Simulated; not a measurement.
# LuB2Ru3, PBE +U with spin-orbit coupling: a self-consistent calculation at fixed positions

Program: an electronic-structure code (development build), plane waves with its own PAW datasets. The cell is a known structure type with other elements put in, at an estimated volume. It was generated, and needn't be a real material.

## Input

Lengths are in Å, energies in eV and positions fractional. Keys for the starting density, mixing and convergence are left out.

```yaml
crystal:
  lattice:
    - [5.082735, 0.0, 0.0]
    - [-2.541367, 4.401777, 0.0]
    - [0.0, 0.0, 3.110728]
  atoms:
    - { symbol: Lu, position: [0.0, 0.0, 0.0] }
    - { symbol: B, position: [0.3333, 0.6667, 0.0] }
    - { symbol: B, position: [0.6666, 0.3333, 0.0] }
    - { symbol: Ru, position: [0.5, 0.0, 0.5], spin: 2, spin_axis: [0.0, 0.0, 1.0] }
    - { symbol: Ru, position: [0.5, 0.5, 0.5], spin: 2, spin_axis: [0.0, 0.0, 1.0] }
    - { symbol: Ru, position: [0.0, 0.5, 0.5], spin: 2, spin_axis: [0.0, 0.0, 1.0] }
kpoints:
  mp_grid: { grid: [4, 4, 6], shift: [0.0, 0.0, 0.5] }
magnetization:
  noncollinear: true
  spin_orbit: true
scf:
  occupations: { method: gaussian, width: 0.0161 }
hamiltonian:
  pseudopotentials: { kind: paw_fr }
  xc: pbe
  hubbard:
    sites: [{ species: Ru, l: d, u_eff: 1.39 }]
    projectors: all-electron-ortho-atomic
basis:
  ecutwfc: 420
```

## Result

- Free energy: -32699.5336 eV per cell, -5449.9223 eV per atom (its zero depends on the PAW datasets)
- Energy extrapolated to zero smearing: -32699.5335 eV per cell
- Valence electrons: 79
- k-points at the start of the run: 30
- Spin: spinor wavefunctions
- Total spin moment of the cell: about (0.0, 0.0, 0.0) μB

Electrons near each atom are the smooth valence density's integral over a sphere (radii in Å: Lu 1.40, B 1.15, Ru 1.40). The spheres may overlap, only waves up to 11 Å⁻¹ are summed, and the values aren't ionic charges. The spin moments are the program's own, under a smooth weight round each atom that overlaps its neighbours', so an atom can show some of a neighbour's spin and they needn't add up to the total.

| Atom | Electrons | Spin moment (x, y, z), μB |
|---|---|---|
| Lu 1 | 23.12 | 0.00, 0.00, 0.00 |
| B 2 | 3.39 | 0.00, 0.00, 0.00 |
| B 3 | 3.39 | 0.00, 0.00, 0.00 |
| Ru 4 | 15.96 | 0.00, 0.00, 0.01 |
| Ru 5 | 15.96 | 0.00, 0.00, 0.01 |
| Ru 6 | 15.96 | 0.00, 0.00, 0.01 |

Eigenvalues of the Hubbard occupation matrices (spin and orbital together):

- Ru 4 4d: 0.64 0.64 0.70 0.70 0.71 0.71 0.74 0.76 0.84 0.84
- Ru 5 4d: 0.64 0.64 0.70 0.70 0.71 0.71 0.74 0.76 0.84 0.84
- Ru 6 4d: 0.64 0.64 0.70 0.70 0.71 0.71 0.74 0.76 0.84 0.84

Long-wave Fourier components of the smooth valence density, as its integral over the cell times exp(-iG·r), in electrons:

| h k l | d, Å | Re | Im |
|---|---|---|---|
| 1 0 0 | 4.402 | 5.95 | 0.00 |
| 1 -1 0 | 4.402 | 5.95 | 0.00 |
| 0 1 0 | 4.402 | 5.95 | 0.00 |
| 0 0 1 | 3.111 | -9.48 | 0.00 |
| 2 -1 0 | 2.541 | 9.16 | 0.00 |
| 1 1 0 | 2.541 | 9.16 | 0.00 |
| 1 -2 0 | 2.541 | 9.16 | 0.00 |
| 1 0 1 | 2.540 | 22.5 | 0.00 |
| 1 0 -1 | 2.540 | 22.5 | 0.00 |
| 1 -1 1 | 2.540 | 22.5 | 0.00 |
| 1 -1 -1 | 2.540 | 22.5 | 0.00 |
| 0 1 1 | 2.540 | 22.5 | 0.00 |
| 0 1 -1 | 2.540 | 22.5 | 0.00 |
| 2 0 0 | 2.201 | 33.1 | 0.00 |

This state isn't known to be the ground state.
